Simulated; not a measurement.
# Ca2Rh2O6, a composed functional: a self-consistent calculation at fixed positions

Program: an electronic-structure code (development build), plane waves with its own PAW datasets. The cell is a known structure type with other elements put in, at an estimated volume. It was generated, and needn't be a real material.

## Input

Lengths are in Å, energies in eV and positions fractional. Keys for the starting density, mixing and convergence are left out.

```yaml
crystal:
  lattice:
    - [3.153287, 0.0, 0.0]
    - [1.576643, -4.967475, 0.0]
    - [0.0, 0.0, -7.338934]
  atoms:
    - { symbol: Ca, position: [0.25028, 0.49944, 0.013] }
    - { symbol: Ca, position: [0.74972, 0.50056, 0.513] }
    - { symbol: Rh, position: [0.0002, 0.9996, 0.761] }
    - { symbol: Rh, position: [0.9998, 0.0004, 0.261] }
    - { symbol: O, position: [0.92547, 0.14906, 0.00793] }
    - { symbol: O, position: [0.07453, 0.85094, 0.50793] }
    - { symbol: O, position: [0.62873, 0.74254, 0.80835] }
    - { symbol: O, position: [0.37127, 0.25746, 0.30835] }
    - { symbol: O, position: [0.62505, 0.7499, 0.20729] }
    - { symbol: O, position: [0.37495, 0.2501, 0.70729] }
kpoints:
  mp_grid: { grid: [6, 4, 3], shift: [0.5, 0.0, 0.5] }
magnetization:
  spin_polarized: false
scf:
  occupations: { method: fermi_dirac }
  lower_state_search: "off"
hamiltonian:
  pseudopotentials: { kind: paw }
  xc: { exchange: { b88: 0.89, rpw86: 0.11 }, correlation: pbesol }
basis:
  ecutwfc: 420
```

## Result

- Free energy: -19940.8579 eV per cell, -1994.0858 eV per atom (its zero depends on the PAW datasets)
- Energy extrapolated to zero smearing: -19940.7384 eV per cell
- Valence electrons: 90
- k-points at the start of the run: 24
- Spin: not polarised

Electrons near each atom are the smooth valence density's integral over a sphere (radii in Å: Ca 1.40, Rh 1.40, O 0.95). The spheres may overlap, only waves up to 11 Å⁻¹ are summed, and the values aren't ionic charges.

| Atom | Electrons |
|---|---|
| Ca 1 | 8.60 |
| Ca 2 | 8.60 |
| Rh 3 | 16.67 |
| Rh 4 | 16.67 |
| O 5 | 5.70 |
| O 6 | 5.70 |
| O 7 | 5.64 |
| O 8 | 5.64 |
| O 9 | 5.65 |
| O 10 | 5.65 |

Long-wave Fourier components of the smooth valence density, as its integral over the cell times exp(-iG·r), in electrons:

| h k l | d, Å | Re | Im |
|---|---|---|---|
| 0 1 0 | 4.968 | 18.4 | 0.00 |
| 0 1 1 | 4.114 | -0.16 | -1.90 |
| 0 1 -1 | 4.114 | 0.16 | -1.90 |
| 0 0 2 | 3.670 | -17.0 | 1.78 |
| 1 0 0 | 3.006 | 16.5 | 0.00 |
| 1 1 0 | 3.006 | 16.5 | 0.00 |
| 0 1 2 | 2.951 | -25.9 | 3.86 |
| 0 1 -2 | 2.951 | -25.9 | -3.86 |
| 1 0 1 | 2.781 | -0.60 | -2.89 |
| 1 0 -1 | 2.781 | 0.60 | -2.89 |
| 1 1 1 | 2.781 | 0.60 | 2.89 |
| 1 1 -1 | 2.781 | -0.60 | 2.89 |
| 0 2 0 | 2.484 | 9.21 | 0.00 |
| 0 2 1 | 2.353 | 0.21 | -7.06 |

This state isn't known to be the ground state.
